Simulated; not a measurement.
# O8Tb2As2, r2SCAN: a self-consistent calculation at fixed positions

Program: an electronic-structure code (development build), plane waves with its own PAW datasets. The cell is a slab in vacuum. It was generated, and needn't be a real material.

## Input

Lengths are in Å, energies in eV and positions fractional. Keys for the starting density, mixing and convergence are left out.

```yaml
crystal:
  lattice:
    - [5.782125, 0.0, 0.0]
    - [-1.588056, 5.489812, 0.0]
    - [0.0, 0.0, 21.25848707]
  atoms:
    - { symbol: O, position: [0.336118, 0.000443, 0.46970222] }
    - { symbol: O, position: [0.984136, 0.655513, 0.47157158] }
    - { symbol: O, position: [0.414713, 0.591021, 0.50702084] }
    - { symbol: O, position: [0.213649, 0.792102, 0.58058673] }
    - { symbol: O, position: [0.739655, 0.902868, 0.60015969] }
    - { symbol: O, position: [0.088933, 0.254546, 0.59730218] }
    - { symbol: O, position: [0.664753, 0.313582, 0.56340783] }
    - { symbol: O, position: [0.87283, 0.136335, 0.48791041] }
    - { symbol: Tb, position: [0.015684, 0.97872, 0.39984031], spin: 6.0 }
    - { symbol: Tb, position: [0.634005, 0.367134, 0.4541221], spin: 6.0 }
    - { symbol: As, position: [0.236518, 0.758709, 0.50550067] }
    - { symbol: As, position: [0.840413, 0.152162, 0.56255679] }
kpoints:
  mp_grid: { grid: [3, 4, 1], shift: [0.0, 0.5, 0.0] }
magnetization:
  spin_polarized: true
scf:
  occupations: { method: fermi_dirac }
hamiltonian:
  pseudopotentials: { kind: paw }
  xc: r2scan
efield:
  axis: 3
  dipole_correction: true
  amplitude: -0.224
basis:
  ecutwfc: 500
```

## Result

- Free energy: -34183.1969 eV per cell, -2848.5997 eV per atom (its zero depends on the PAW datasets)
- Energy extrapolated to zero smearing: -34183.1141 eV per cell
- Valence electrons: 116
- k-points at the start of the run: 6
- Spin: collinear
- Total spin moment of the cell: about 14.6 μB

Electrons near each atom are the smooth valence density's integral over a sphere (radii in Å: O 0.95, Tb 1.40, As 1.40). The spheres may overlap, only waves up to 11 Å⁻¹ are summed, and the values aren't ionic charges. The spin moments are the program's own, from other spheres that don't overlap.

| Atom | Electrons | Spin moment, μB |
|---|---|---|
| O 1 | 6.05 | 0.01 |
| O 2 | 5.99 | 0.01 |
| O 3 | 5.88 | 0.06 |
| O 4 | 5.65 | 0.44 |
| O 5 | 5.68 | 0.49 |
| O 6 | 5.72 | 0.44 |
| O 7 | 5.93 | 0.04 |
| O 8 | 5.98 | -0.01 |
| Tb 9 | 16.71 | 5.62 |
| Tb 10 | 16.72 | 5.89 |
| As 11 | 18.62 | 0.00 |
| As 12 | 18.67 | -0.01 |

Long-wave Fourier components of the smooth valence density, as its integral over the cell times exp(-iG·r), in electrons:

| h k l | d, Å | Re | Im |
|---|---|---|---|
| 0 0 1 | 21.259 | -106 | -0.03 |
| 0 0 2 | 10.629 | 78.6 | -0.38 |
| 0 0 3 | 7.086 | -44.5 | 0.78 |
| 1 0 0 | 5.554 | 17.5 | 7.17 |
| 0 1 0 | 5.490 | 17.9 | -6.01 |
| 1 0 1 | 5.374 | -15.9 | -8.37 |
| 1 0 -1 | 5.374 | -11.2 | -3.48 |
| 0 1 1 | 5.315 | -11.4 | 3.22 |
| 0 1 -1 | 5.315 | -16.4 | 6.79 |
| 0 0 4 | 5.315 | 13.9 | -0.10 |
| 1 0 2 | 4.923 | 7.43 | 5.39 |
| 1 0 -2 | 4.923 | -0.08 | -0.41 |
| 0 1 2 | 4.878 | -0.49 | -0.34 |
| 0 1 -2 | 4.878 | 7.66 | -3.96 |

This state isn't known to be the ground state. An open f shell has many self-consistent states, and a run often ends in a higher one.
